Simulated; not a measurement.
# S8Cd2Ge2Li4, PBE: a self-consistent calculation at fixed positions

Program: an electronic-structure code (development build), plane waves with its own PAW datasets. The cell is a crystal's, with a point defect. It was generated, and needn't be a real material. It carries a charge of -1 e.

## Input

Lengths are in Å, energies in eV and positions fractional. Keys for the starting density, mixing and convergence are left out.

```yaml
crystal:
  lattice:
    - [7.665248, -0.297081, -0.029298]
    - [-0.263001, 6.708515, -0.239555]
    - [-0.024115, -0.222733, 6.423965]
  atoms:
    - { symbol: S, position: [0.996297, 0.854362, 0.36846] }
    - { symbol: Cd, position: [0.517501, 0.146195, 0.860636] }
    - { symbol: Ge, position: [0.506538, 0.820379, 0.378876] }
    - { symbol: Ge, position: [0.010044, 0.176363, 0.888225] }
    - { symbol: Li, position: [0.751162, 0.667165, 0.868828] }
    - { symbol: Li, position: [0.75614, 0.342029, 0.370828] }
    - { symbol: Li, position: [0.2557, 0.688108, 0.87844] }
    - { symbol: Li, position: [0.268102, 0.326728, 0.382914] }
    - { symbol: S, position: [0.016474, 0.879939, 0.786505] }
    - { symbol: S, position: [0.512867, 0.127558, 0.252684] }
    - { symbol: S, position: [0.710981, 0.697264, 0.247627] }
    - { symbol: Cd, position: [0.781394, 0.311065, 0.752984] }
    - { symbol: S, position: [0.259982, 0.672901, 0.257789] }
    - { symbol: S, position: [0.211209, 0.341372, 0.773085] }
    - { symbol: S, position: [0.495094, 0.80932, 0.716811] }
    - { symbol: S, position: [0.991631, 0.211853, 0.263745] }
kpoints:
  mp_grid: { grid: [3, 3, 3], shift: [0.0, 0.0, 0.5] }
magnetization:
  spin_polarized: true
scf:
  occupations: { method: fermi_dirac, width: 0.0314 }
hamiltonian:
  pseudopotentials: { kind: paw }
  xc: pbe
total_charge: -1
basis:
  ecutwfc: 420
```

## Result

- Free energy: -33130.5827 eV per cell, -2070.6614 eV per atom (its zero depends on the PAW datasets)
- Energy extrapolated to zero smearing: -33130.5759 eV per cell
- Valence electrons: 129
- k-points at the start of the run: 14
- Spin: collinear
- Total spin moment of the cell: about -0.8 μB

Electrons near each atom are the smooth valence density's integral over a sphere (radii in Å: S 1.32, Cd 1.40, Ge 1.40, Li 1.40). The spheres may overlap, only waves up to 11 Å⁻¹ are summed, and the values aren't ionic charges. The spin moments are the program's own, from other spheres that don't overlap.

| Atom | Electrons | Spin moment, μB |
|---|---|---|
| S 1 | 5.08 | -0.30 |
| Cd 2 | 18.97 | 0.00 |
| Ge 3 | 13.78 | 0.00 |
| Ge 4 | 13.95 | 0.00 |
| Li 5 | 2.82 | 0.00 |
| Li 6 | 3.12 | 0.00 |
| Li 7 | 3.07 | 0.00 |
| Li 8 | 2.85 | 0.00 |
| S 9 | 5.53 | -0.04 |
| S 10 | 5.42 | 0.00 |
| S 11 | 5.60 | -0.02 |
| Cd 12 | 19.18 | 0.00 |
| S 13 | 5.38 | 0.00 |
| S 14 | 5.60 | 0.00 |
| S 15 | 5.54 | 0.00 |
| S 16 | 5.33 | -0.12 |

Long-wave Fourier components of the smooth valence density, as the integral over the cell of the density times exp(-iG·r), in electrons:

| h k l | d, Å | Re | Im |
|---|---|---|---|
| 1 0 0 | 7.647 | -10.1 | 14.8 |
| 0 1 0 | 6.681 | 17.1 | -22.4 |
| 0 0 1 | 6.412 | 9.12 | 22.5 |
| 1 -1 0 | 5.239 | -22.1 | 9.33 |
| 1 0 -1 | 4.942 | 17.5 | -5.35 |
| 1 0 1 | 4.885 | -5.99 | 5.49 |
| 1 1 0 | 4.847 | 4.09 | -14.3 |
| 0 1 -1 | 4.799 | -28.7 | -22.8 |
| 0 1 1 | 4.471 | 38.4 | -19.5 |
| 1 -1 1 | 4.154 | 9.45 | -20.5 |
| 1 1 -1 | 3.981 | 1.85 | -3.60 |
| 1 -1 -1 | 3.966 | -10.1 | 7.09 |
| 2 0 0 | 3.824 | 21.9 | -2.56 |
| 1 1 1 | 3.761 | 0.46 | 17.6 |

This state isn't known to be the ground state.
